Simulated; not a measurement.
# S4GeHgAu2, a composed functional: a self-consistent calculation at fixed positions

Program: an electronic-structure code (development build), plane waves with its own PAW datasets. The cell is a known structure type with other elements put in, at an estimated volume. It was generated, and needn't be a real material.

## Input

Lengths are in Å, energies in eV and positions fractional. Keys for the starting density, mixing and convergence are left out.

```yaml
crystal:
  lattice:
    - [0.0, 5.704508, 0.0]
    - [5.704508, 0.0, 0.0]
    - [2.852254, 2.852254, -5.479802]
  atoms:
    - { symbol: S, position: [0.4, 0.4, 0.7358] }
    - { symbol: S, position: [0.6, 0.1358, 0.2642] }
    - { symbol: S, position: [0.8642, 0.8642, 0.7358] }
    - { symbol: S, position: [0.1358, 0.6, 0.2642] }
    - { symbol: Ge, position: [0.5, 0.5, 0.0] }
    - { symbol: Hg, position: [0.0, 0.0, 0.0] }
    - { symbol: Au, position: [0.75, 0.25, 0.5] }
    - { symbol: Au, position: [0.25, 0.75, 0.5] }
kpoints:
  mp_grid: { grid: [4, 4, 4], shift: [0.0, 0.0, 0.0] }
magnetization:
  spin_polarized: false
scf:
  occupations: { method: fermi_dirac }
  lower_state_search: "off"
hamiltonian:
  pseudopotentials: { kind: paw }
  xc: { exchange: { pbe: 0.31, rpw86: 0.69 }, correlation: vwn5 }
basis:
  ecutwfc: 420
```

## Result

- Free energy: -48629.0677 eV per cell, -6078.6335 eV per atom (its zero depends on the PAW datasets)
- Energy extrapolated to zero smearing: -48629.0500 eV per cell
- Valence electrons: 96
- k-points at the start of the run: 13
- Spin: not polarised

Electrons near each atom are the smooth valence density's integral over a sphere (radii in Å: S 1.32, Ge 1.40, Hg 1.40, Au 1.40). The spheres may overlap, only waves up to 11 Å⁻¹ are summed, and the values aren't ionic charges.

| Atom | Electrons |
|---|---|
| S 1 | 5.49 |
| S 2 | 5.49 |
| S 3 | 5.49 |
| S 4 | 5.49 |
| Ge 5 | 12.94 |
| Hg 6 | 18.54 |
| Au 7 | 18.02 |
| Au 8 | 18.02 |

Long-wave Fourier components of the smooth valence density, as its integral over the cell times exp(-iG·r), in electrons:

| h k l | d, Å | Re | Im |
|---|---|---|---|
| 0 0 1 | 5.480 | -4.91 | 0.00 |
| 0 1 0 | 5.060 | 3.41 | 0.00 |
| 0 1 1 | 5.060 | 3.41 | 0.00 |
| 1 0 0 | 5.060 | 3.41 | 0.00 |
| 1 0 1 | 5.060 | 3.41 | 0.00 |
| 1 1 1 | 4.034 | -2.45 | 0.00 |
| 1 -1 0 | 4.034 | -2.45 | 0.00 |
| 1 1 0 | 3.248 | 48.3 | 11.7 |
| 1 1 2 | 3.248 | 48.3 | -11.7 |
| 1 -1 1 | 3.248 | 48.3 | 11.7 |
| 1 -1 -1 | 3.248 | 48.3 | -11.7 |
| 0 1 2 | 3.076 | 4.08 | 0.00 |
| 0 1 -1 | 3.076 | 4.08 | 0.00 |
| 1 0 2 | 3.076 | 4.08 | 0.00 |

This state isn't known to be the ground state.
